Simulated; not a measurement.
# Rh3BTb, HSE06: a self-consistent calculation at fixed positions

Program: an electronic-structure code (development build), plane waves with its own PAW datasets. The cell is strained, with displaced atoms. It was generated, and needn't be a real material.

## Input

Lengths are in Å, energies in eV and positions fractional. Keys for the starting density, mixing and convergence are left out.

```yaml
crystal:
  lattice:
    - [4.230806, -0.004519, -0.031752]
    - [-0.004519, 4.307829, -0.019578]
    - [-0.031752, -0.019578, 4.36138]
  atoms:
    - { symbol: Rh, position: [0.987153, 0.45327, 0.556138], spin: 1.0 }
    - { symbol: Rh, position: [0.499402, 0.944575, 0.532639], spin: -1.0 }
    - { symbol: Rh, position: [0.569977, 0.50608, 0.035331], spin: 1.0 }
    - { symbol: B, position: [0.530159, 0.516087, 0.486914] }
    - { symbol: Tb, position: [0.991229, 0.040693, 0.012044], spin: -6.0 }
kpoints:
  mp_grid: { grid: [4, 4, 4], shift: [0, 0, 0] }
magnetization:
  spin_polarized: true
scf:
  occupations: { method: fermi_dirac, width: 0.0144 }
hamiltonian:
  pseudopotentials: { kind: paw }
  xc: hse06
basis:
  ecutwfc: 420
```

## Result

- Free energy: -29318.9219 eV per cell, -5863.7844 eV per atom (its zero depends on the PAW datasets)
- Energy extrapolated to zero smearing: -29318.9216 eV per cell
- Valence electrons: 73
- k-points at the start of the run: 36
- Spin: collinear
- Total spin moment of the cell: about -5.2 μB

Electrons near each atom are the smooth valence density's integral over a sphere (radii in Å: Rh 1.40, B 1.15, Tb 1.40). The spheres may overlap, only waves up to 11 Å⁻¹ are summed, and the values aren't ionic charges. The spin moments are the program's own, from other spheres that don't overlap.

| Atom | Electrons | Spin moment, μB |
|---|---|---|
| Rh 1 | 16.49 | 0.30 |
| Rh 2 | 16.48 | 0.27 |
| Rh 3 | 16.47 | 0.33 |
| B 4 | 3.51 | -0.04 |
| Tb 5 | 16.77 | -6.04 |

Long-wave Fourier components of the smooth valence density, as its integral over the cell times exp(-iG·r), in electrons:

| h k l | d, Å | Re | Im |
|---|---|---|---|
| 0 0 1 | 4.361 | -0.38 | 3.19 |
| 0 1 0 | 4.308 | -1.81 | -2.20 |
| 1 0 0 | 4.231 | 0.16 | 7.94 |
| 0 1 -1 | 3.079 | 1.47 | -3.65 |
| 1 0 -1 | 3.059 | 2.94 | 1.12 |
| 0 1 1 | 3.051 | 1.88 | -3.22 |
| 1 -1 0 | 3.022 | 1.50 | 5.17 |
| 1 1 0 | 3.015 | 1.98 | -15.4 |
| 1 0 1 | 3.014 | 4.48 | 7.04 |
| 1 1 -1 | 2.500 | 31.7 | 7.70 |
| 1 -1 -1 | 2.489 | 34.5 | 2.22 |
| 1 -1 1 | 2.479 | 30.7 | -12.4 |
| 1 1 1 | 2.461 | 32.6 | -6.54 |
| 0 0 2 | 2.180 | 28.5 | -12.3 |

This state isn't known to be the ground state. A hybrid can settle in a wrong state on a partly filled d or f shell, so these values are doubtful.
